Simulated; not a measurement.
# InEuAu, a composed functional: a self-consistent calculation at fixed positions

Program: an electronic-structure code (development build), plane waves with its own PAW datasets. The cell is a known structure type with other elements put in, then strained and with its atoms displaced. It was generated, and needn't be a real material.

## Input

Lengths are in Å, energies in eV and positions fractional. Keys for the starting density, mixing and convergence are left out.

```yaml
crystal:
  lattice:
    - [-0.053932, 3.41225, 3.369349]
    - [3.354304, -0.018726, 3.334143]
    - [3.368797, 3.391537, -0.033219]
  atoms:
    - { symbol: In, position: [0.982744, 0.015665, 0.079817] }
    - { symbol: Eu, position: [0.496268, 0.469191, 0.549882] }
    - { symbol: Au, position: [0.23944, 0.23018, 0.255428] }
kpoints:
  mp_grid: { grid: [5, 5, 5], shift: [0.0, 0.5, 0.5] }
magnetization:
  spin_polarized: false
scf:
  occupations: { method: fermi_dirac }
  lower_state_search: "off"
hamiltonian:
  pseudopotentials: { kind: paw }
  xc: { exchange: { b88: 0.19, rpbe: 0.81 }, correlation: lyp }
basis:
  ecutwfc: 420
```

## Result

- Free energy: -27526.8192 eV per cell, -9175.6064 eV per atom (its zero depends on the PAW datasets)
- Energy extrapolated to zero smearing: -27526.5870 eV per cell
- Valence electrons: 49
- k-points at the start of the run: 63
- Spin: not polarised

Electrons near each atom are the smooth valence density's integral over a sphere (radii in Å: In 1.40, Eu 1.40, Au 1.40). The spheres may overlap, only waves up to 11 Å⁻¹ are summed, and the values aren't ionic charges.

| Atom | Electrons |
|---|---|
| In 1 | 11.62 |
| Eu 2 | 14.84 |
| Au 3 | 18.07 |

Long-wave Fourier components of the smooth valence density, as its integral over the cell times exp(-iG·r), in electrons:

| h k l | d, Å | Re | Im |
|---|---|---|---|
| 1 0 0 | 3.956 | -1.65 | -13.5 |
| 0 0 1 | 3.924 | -3.56 | -15.0 |
| 0 1 0 | 3.901 | -0.59 | -17.2 |
| 1 1 1 | 3.873 | -5.77 | 10.7 |
| 1 0 1 | 3.411 | 5.03 | -6.69 |
| 0 1 1 | 3.388 | 4.58 | -7.15 |
| 1 1 0 | 3.368 | 6.02 | -0.08 |
| 1 -1 0 | 2.418 | 22.8 | -0.61 |
| 1 0 -1 | 2.413 | 21.4 | 6.92 |
| 2 1 1 | 2.397 | 22.1 | -0.74 |
| 0 1 -1 | 2.396 | 21.2 | 7.51 |
| 1 1 2 | 2.390 | 19.3 | -6.88 |
| 1 2 1 | 2.365 | 21.0 | -0.02 |
| 2 0 1 | 2.064 | -2.04 | 7.55 |

This state isn't known to be the ground state.
